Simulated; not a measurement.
# GdAs, PBE: a self-consistent calculation at fixed positions

Program: an electronic-structure code (development build), plane waves with its own PAW datasets. The cell is a known structure type with other elements put in, at an estimated volume. It was generated, and needn't be a real material.

## Input

Lengths are in Å, energies in eV and positions fractional. Keys for the starting density, mixing and convergence are left out.

```yaml
crystal:
  lattice:
    - [0.0, 2.87213952, 2.87213952]
    - [2.87213952, 0.0, 2.87213952]
    - [2.87213952, 2.87213952, 0.0]
  atoms:
    - { symbol: Gd, position: [0.0, 0.0, 0.0], spin: 7.0 }
    - { symbol: As, position: [0.5, 0.5, 0.5] }
kpoints:
  mp_grid: { grid: [5, 5, 5], shift: [0.0, 0.0, 0.0] }
magnetization:
  spin_polarized: true
scf:
  occupations: { method: fermi_dirac, width: 0.0524 }
hamiltonian:
  pseudopotentials: { kind: paw }
  xc: pbe
basis:
  ecutwfc: 420
```

## Result

- Free energy: -14191.3524 eV per cell, -7095.6762 eV per atom (its zero depends on the PAW datasets)
- Energy extrapolated to zero smearing: -14191.3492 eV per cell
- Valence electrons: 33
- k-points at the start of the run: 10
- Spin: collinear
- Total spin moment of the cell: about 7.0 μB

Electrons near each atom are the smooth valence density's integral over a sphere (radii in Å: Gd 1.40, As 1.40). The spheres may overlap, only waves up to 11 Å⁻¹ are summed, and the values aren't ionic charges. The spin moments are the program's own, from other spheres that don't overlap.

| Atom | Electrons | Spin moment, μB |
|---|---|---|
| Gd 1 | 15.75 | 6.93 |
| As 2 | 14.32 | -0.07 |

Long-wave Fourier components of the smooth valence density, as its integral over the cell times exp(-iG·r), in electrons:

| h k l | d, Å | Re | Im |
|---|---|---|---|
| 1 1 1 | 3.317 | 0.48 | 0.00 |
| 0 0 1 | 3.317 | 0.48 | 0.00 |
| 0 1 0 | 3.317 | 0.48 | 0.00 |
| 1 0 0 | 3.317 | 0.48 | 0.00 |
| 0 1 1 | 2.872 | 19.8 | 0.00 |
| 1 0 1 | 2.872 | 19.8 | 0.00 |
| 1 1 0 | 2.872 | 19.8 | 0.00 |
| 1 2 1 | 2.031 | 13.9 | 0.00 |
| 2 1 1 | 2.031 | 13.9 | 0.00 |
| 0 1 -1 | 2.031 | 13.9 | 0.00 |
| 1 0 -1 | 2.031 | 13.9 | 0.00 |
| 1 1 2 | 2.031 | 13.9 | 0.00 |
| 1 -1 0 | 2.031 | 13.9 | 0.00 |
| 0 2 1 | 1.732 | -0.97 | 0.00 |

This state isn't known to be the ground state.
